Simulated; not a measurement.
# Cm2Cl6, PBE: a self-consistent calculation at fixed positions

Program: an electronic-structure code (development build), plane waves with its own PAW datasets. The cell is disordered. It was generated, and needn't be a real material.

## Input

Lengths are in Å, energies in eV and positions fractional. Keys for the starting density, mixing and convergence are left out.

```yaml
crystal:
  lattice:
    - [7.026434, 0.343212, 1.275389]
    - [0.382832, 5.282831, -1.137954]
    - [0.897159, 0.158726, 5.799999]
  atoms:
    - { symbol: Cm, position: [0.999435, 0.437002, 0.944984] }
    - { symbol: Cm, position: [0.423125, 0.49588, 0.403085] }
    - { symbol: Cl, position: [0.225159, 0.863131, 0.145643] }
    - { symbol: Cl, position: [0.408812, 0.052639, 0.70254] }
    - { symbol: Cl, position: [0.678507, 0.059175, 0.938419] }
    - { symbol: Cl, position: [0.59079, 0.581001, 0.850324] }
    - { symbol: Cl, position: [0.937607, 0.710084, 0.527683] }
    - { symbol: Cl, position: [0.783404, 0.072846, 0.344843] }
kpoints:
  mp_grid: { grid: [3, 4, 4], shift: [0.5, 0.5, 0.0] }
magnetization:
  spin_polarized: false
scf:
  occupations: { method: fermi_dirac }
  lower_state_search: "off"
hamiltonian:
  pseudopotentials: { kind: paw }
  xc: pbe
basis:
  ecutwfc: 420
```

## Result

- Free energy: -38862.2752 eV per cell, -4857.7844 eV per atom (its zero depends on the PAW datasets)
- Energy extrapolated to zero smearing: -38861.3982 eV per cell
- Valence electrons: 78
- k-points at the start of the run: 24
- Spin: not polarised

Electrons near each atom are the smooth valence density's integral over a sphere (radii in Å: Cm 1.40, Cl 1.28). The spheres may overlap, only waves up to 11 Å⁻¹ are summed, and the values aren't ionic charges.

| Atom | Electrons |
|---|---|
| Cm 1 | 15.29 |
| Cm 2 | 15.28 |
| Cl 3 | 6.15 |
| Cl 4 | 6.15 |
| Cl 5 | 6.14 |
| Cl 6 | 6.16 |
| Cl 7 | 6.14 |
| Cl 8 | 6.13 |

Long-wave Fourier components of the smooth valence density, as its integral over the cell times exp(-iG·r), in electrons:

| h k l | d, Å | Re | Im |
|---|---|---|---|
| 1 0 0 | 6.684 | -3.34 | 0.78 |
| 0 0 1 | 5.425 | 3.32 | 0.67 |
| 0 1 0 | 5.282 | -13.9 | 0.27 |
| 1 0 1 | 5.184 | 8.91 | 5.93 |
| 1 1 0 | 4.471 | 1.10 | 6.14 |
| 0 1 -1 | 4.253 | -1.65 | -4.62 |
| 1 -1 0 | 3.880 | -5.72 | 5.22 |
| 1 -1 1 | 3.872 | -14.6 | -2.83 |
| 1 0 -1 | 3.639 | 16.2 | 1.73 |
| 1 1 1 | 3.549 | -4.78 | -30.3 |
| 0 1 1 | 3.443 | 2.19 | -4.98 |
| 2 0 1 | 3.426 | 5.67 | -9.37 |
| 1 1 -1 | 3.359 | -18.9 | 3.78 |
| 2 0 0 | 3.342 | 12.9 | 8.98 |

This state isn't known to be the ground state.
